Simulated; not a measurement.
# Ga3Sn7P, PBE: a self-consistent calculation at fixed positions

Program: an electronic-structure code (development build), plane waves with its own PAW datasets. The cell is a known structure type with other elements put in, at an estimated volume, with no exact symmetry. It was generated, and needn't be a real material.

## Input

Lengths are in Å, energies in eV and positions fractional. Keys for the starting density, mixing and convergence are left out.

```yaml
crystal:
  lattice:
    - [5.059744, 2.921248, 2.886213]
    - [-5.059744, 2.921248, 2.886213]
    - [0.0, -5.842495, 2.886213]
  atoms:
    - { symbol: Ga, position: [0.97321, 0.58285, 0.58284] }
    - { symbol: Ga, position: [0.58284, 0.97321, 0.58285] }
    - { symbol: Ga, position: [0.58285, 0.58284, 0.97321] }
    - { symbol: Sn, position: [0.2914, 0.2915, 0.9723] }
    - { symbol: Sn, position: [0.9723, 0.2914, 0.2915] }
    - { symbol: Sn, position: [0.2915, 0.9723, 0.2914] }
    - { symbol: Sn, position: [0.8888, 0.8887, 0.8888] }
    - { symbol: Sn, position: [0.3567, 0.7345, 0.7344] }
    - { symbol: Sn, position: [0.7344, 0.3567, 0.7345] }
    - { symbol: Sn, position: [0.7345, 0.7344, 0.3567] }
    - { symbol: P, position: [0.1231, 0.123, 0.1231] }
kpoints:
  mp_grid: { grid: [3, 3, 3], shift: [0.5, 0.5, 0.5] }
magnetization:
  spin_polarized: false
scf:
  occupations: { method: gaussian, width: 0.0555 }
  lower_state_search: "off"
hamiltonian:
  pseudopotentials: { kind: paw }
  xc: pbe
basis:
  ecutwfc: 420
```

## Result

- Free energy: -54253.7285 eV per cell, -4932.1571 eV per atom (its zero depends on the PAW datasets)
- Energy extrapolated to zero smearing: -54253.7216 eV per cell
- Valence electrons: 142
- k-points at the start of the run: 14
- Spin: not polarised

Electrons near each atom are the smooth valence density's integral over a sphere (radii in Å: Ga 1.40, Sn 1.40, P 1.39). The spheres may overlap, only waves up to 11 Å⁻¹ are summed, and the values aren't ionic charges.

| Atom | Electrons |
|---|---|
| Ga 1 | 12.74 |
| Ga 2 | 12.73 |
| Ga 3 | 12.74 |
| Sn 4 | 12.85 |
| Sn 5 | 12.85 |
| Sn 6 | 12.85 |
| Sn 7 | 12.76 |
| Sn 8 | 12.52 |
| Sn 9 | 12.52 |
| Sn 10 | 12.52 |
| P 11 | 7.54 |

Long-wave Fourier components of the smooth valence density, as its integral over the cell times exp(-iG·r), in electrons:

| h k l | d, Å | Re | Im |
|---|---|---|---|
| 0 0 1 | 6.159 | -0.93 | 12.0 |
| 0 1 0 | 6.159 | -0.93 | 12.0 |
| 1 0 0 | 6.159 | -0.93 | 12.0 |
| 0 1 -1 | 5.060 | 5.45 | 0.01 |
| 1 0 -1 | 5.060 | 5.45 | 0.00 |
| 1 -1 0 | 5.060 | 5.45 | -0.01 |
| 1 1 -1 | 3.910 | 40.7 | -13.9 |
| 1 -1 1 | 3.910 | 40.7 | -13.9 |
| 1 -1 -1 | 3.910 | 40.7 | 13.9 |
| 1 1 0 | 3.881 | -15.7 | -22.2 |
| 0 1 1 | 3.881 | -15.7 | -22.2 |
| 1 0 1 | 3.881 | -15.7 | -22.2 |
| 0 1 -2 | 3.094 | -2.48 | -0.94 |
| 1 0 -2 | 3.094 | -2.44 | -0.97 |

This state isn't known to be the ground state.
